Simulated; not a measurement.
# Sc2Cd5, r2SCAN: a self-consistent calculation at fixed positions

Program: an electronic-structure code (development build), plane waves with its own PAW datasets. The cell is a crystal's, with a point defect. It was generated, and needn't be a real material.

## Input

Lengths are in Å, energies in eV and positions fractional. Keys for the starting density, mixing and convergence are left out.

```yaml
crystal:
  lattice:
    - [3.253274, 5.592689, 0.109261]
    - [-3.205172, 5.564918, 0.090088]
    - [0.014699, 0.088239, 4.868163]
  atoms:
    - { symbol: Sc, position: [0.353251, 0.315551, 0.241694] }
    - { symbol: Sc, position: [0.655636, 0.671628, 0.753476] }
    - { symbol: Cd, position: [0.836128, 0.843504, 0.250765] }
    - { symbol: Cd, position: [0.34138, 0.831089, 0.249432] }
    - { symbol: Cd, position: [0.174108, 0.164466, 0.751632] }
    - { symbol: Cd, position: [0.840979, 0.334035, 0.23687] }
    - { symbol: Cd, position: [0.67021, 0.149775, 0.738418] }
kpoints:
  mp_grid: { grid: [3, 3, 4], shift: [0.5, 0.0, 0.5] }
magnetization:
  spin_polarized: false
scf:
  occupations: { method: fermi_dirac }
  lower_state_search: "off"
hamiltonian:
  pseudopotentials: { kind: paw }
  xc: r2scan
basis:
  ecutwfc: 500
```

## Result

- Free energy: -45622.6029 eV per cell, -6517.5147 eV per atom (its zero depends on the PAW datasets)
- Energy extrapolated to zero smearing: -45622.5059 eV per cell
- Valence electrons: 122
- k-points at the start of the run: 18
- Spin: not polarised

Electrons near each atom are the smooth valence density's integral over a sphere (radii in Å: Sc 1.40, Cd 1.40). The spheres may overlap, only waves up to 11 Å⁻¹ are summed, and the values aren't ionic charges.

| Atom | Electrons |
|---|---|
| Sc 1 | 9.31 |
| Sc 2 | 9.32 |
| Cd 3 | 18.75 |
| Cd 4 | 18.77 |
| Cd 5 | 18.77 |
| Cd 6 | 18.77 |
| Cd 7 | 18.79 |

Long-wave Fourier components of the smooth valence density, as its integral over the cell times exp(-iG·r), in electrons:

| h k l | d, Å | Re | Im |
|---|---|---|---|
| 1 0 0 | 5.609 | -1.85 | 15.2 |
| 1 1 0 | 5.576 | -1.71 | -14.4 |
| 0 1 0 | 5.568 | 21.0 | -14.8 |
| 0 0 1 | 4.866 | 0.95 | -16.9 |
| 1 1 1 | 3.733 | -1.45 | -11.1 |
| 1 0 1 | 3.718 | 2.33 | -8.06 |
| 0 1 1 | 3.688 | 23.6 | 7.42 |
| 0 1 -1 | 3.641 | -26.3 | -8.45 |
| 1 0 -1 | 3.634 | -0.60 | 7.32 |
| 1 1 -1 | 3.603 | 1.17 | 6.60 |
| 2 1 0 | 3.233 | -29.2 | 1.26 |
| 1 -1 0 | 3.229 | -1.19 | 2.16 |
| 1 2 0 | 3.210 | -1.22 | 6.23 |
| 2 0 0 | 2.805 | -34.6 | 13.5 |

This state isn't known to be the ground state.
